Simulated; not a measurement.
# BrV, PBE: a self-consistent calculation at fixed positions

Program: an electronic-structure code (development build), plane waves with its own PAW datasets. The system is an isolated atom, molecule or cluster in a periodic box.

## Input

Lengths are in Å, energies in eV and positions fractional. Keys for the starting density, mixing and convergence are left out.

```yaml
crystal:
  lattice:
    - [9.920328, 0.0, 0.0]
    - [0.0, 11.310552, 0.0]
    - [0.0, 0.0, 9.532136]
  atoms:
    - { symbol: Br, position: [0.373697, 0.294881, 0.755829] }
    - { symbol: V, position: [0.219046, 0.450804, 0.859049] }
kpoints:
  mp_grid: { grid: [1, 1, 1], shift: [0.0, 0.0, 0.0] }
magnetization:
  spin_polarized: false
scf:
  occupations: { method: fermi_dirac, width: 0.1211 }
  lower_state_search: "off"
hamiltonian:
  pseudopotentials: { kind: paw }
  xc: pbe
basis:
  ecutwfc: 420
```

## Result

- Free energy: -5690.7474 eV per cell, -2845.3737 eV per atom (its zero depends on the PAW datasets)
- Energy extrapolated to zero smearing: -5690.3864 eV per cell
- Valence electrons: 20
- k-points at the start of the run: 1
- Spin: not polarised

Electrons near each atom are the smooth valence density's integral over a sphere (radii in Å: Br 1.40, V 1.40). The spheres may overlap, only waves up to 11 Å⁻¹ are summed, and the values aren't ionic charges.

| Atom | Electrons |
|---|---|
| Br 1 | 5.99 |
| V 2 | 11.54 |

Long-wave Fourier components of the smooth valence density, as its integral over the cell times exp(-iG·r), in electrons:

| h k l | d, Å | Re | Im |
|---|---|---|---|
| 0 1 0 | 11.311 | -13.5 | -10.3 |
| 1 0 0 | 9.920 | -2.40 | -16.6 |
| 0 0 1 | 9.532 | 7.81 | 15.9 |
| 1 1 0 | 7.458 | -8.63 | 15.6 |
| 1 -1 0 | 7.458 | 7.01 | 8.70 |
| 0 1 1 | 7.289 | 1.72 | -12.8 |
| 0 1 -1 | 7.289 | -15.7 | 7.78 |
| 1 0 1 | 6.873 | 14.2 | -9.79 |
| 1 0 -1 | 6.873 | -11.9 | -4.71 |
| 1 1 1 | 5.874 | -15.9 | -0.62 |
| 1 1 -1 | 5.874 | 8.97 | 13.2 |
| 1 -1 1 | 5.874 | -4.80 | 12.9 |
| 1 -1 -1 | 5.874 | 7.06 | 0.76 |
| 0 2 0 | 5.655 | 4.22 | 9.52 |

This state isn't known to be the ground state.
